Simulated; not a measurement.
# SrI2, PBEsol: a self-consistent calculation at fixed positions

Program: an electronic-structure code (development build), plane waves with its own PAW datasets. The cell is a known structure type with other elements put in, then strained and with its atoms displaced. It was generated, and needn't be a real material.

## Input

Lengths are in Å, energies in eV and positions fractional. Keys for the starting density, mixing and convergence are left out.

```yaml
crystal:
  lattice:
    - [0.168204, 3.87587, 3.783105]
    - [3.969175, 0.130953, 3.820357]
    - [3.957781, 3.901727, 0.142347]
  atoms:
    - { symbol: Sr, position: [0.033125, 0.052813, 0.955841] }
    - { symbol: I, position: [0.187565, 0.35001, 0.185231] }
    - { symbol: I, position: [0.763907, 0.756445, 0.71848] }
kpoints:
  mp_grid: { grid: [4, 4, 4], shift: [0.0, 0.0, 0.0] }
magnetization:
  spin_polarized: false
scf:
  occupations: { method: fermi_dirac, width: 0.0102 }
  lower_state_search: "off"
hamiltonian:
  pseudopotentials: { kind: paw }
  xc: pbesol
basis:
  ecutwfc: 420
```

## Result

- Free energy: -18361.2989 eV per cell, -6120.4330 eV per atom (its zero depends on the PAW datasets)
- Energy extrapolated to zero smearing: -18361.2989 eV per cell
- Valence electrons: 44
- k-points at the start of the run: 36
- Spin: not polarised

Electrons near each atom are the smooth valence density's integral over a sphere (radii in Å: Sr 1.40, I 1.40). The spheres may overlap, only waves up to 11 Å⁻¹ are summed, and the values aren't ionic charges.

| Atom | Electrons |
|---|---|
| Sr 1 | 8.04 |
| I 2 | 15.20 |
| I 3 | 15.21 |

Long-wave Fourier components of the smooth valence density, as its integral over the cell times exp(-iG·r), in electrons:

| h k l | d, Å | Re | Im |
|---|---|---|---|
| 1 1 1 | 4.568 | 5.14 | -1.89 |
| 0 1 0 | 4.366 | -1.02 | 0.38 |
| 0 0 1 | 4.344 | 8.81 | 2.58 |
| 1 0 0 | 4.311 | 12.4 | -0.40 |
| 0 1 1 | 3.874 | -18.2 | 0.43 |
| 1 0 1 | 3.820 | -14.7 | -9.69 |
| 1 1 0 | 3.727 | -18.6 | 1.33 |
| 1 1 2 | 2.776 | 21.2 | 7.71 |
| 1 2 1 | 2.750 | 21.1 | -6.16 |
| 2 1 1 | 2.703 | 20.6 | 2.89 |
| 1 -1 0 | 2.667 | 17.7 | 7.80 |
| 0 1 -1 | 2.633 | 16.5 | -12.0 |
| 1 0 -1 | 2.626 | 21.0 | -4.48 |
| 1 2 2 | 2.388 | 0.88 | -1.21 |

This state isn't known to be the ground state.
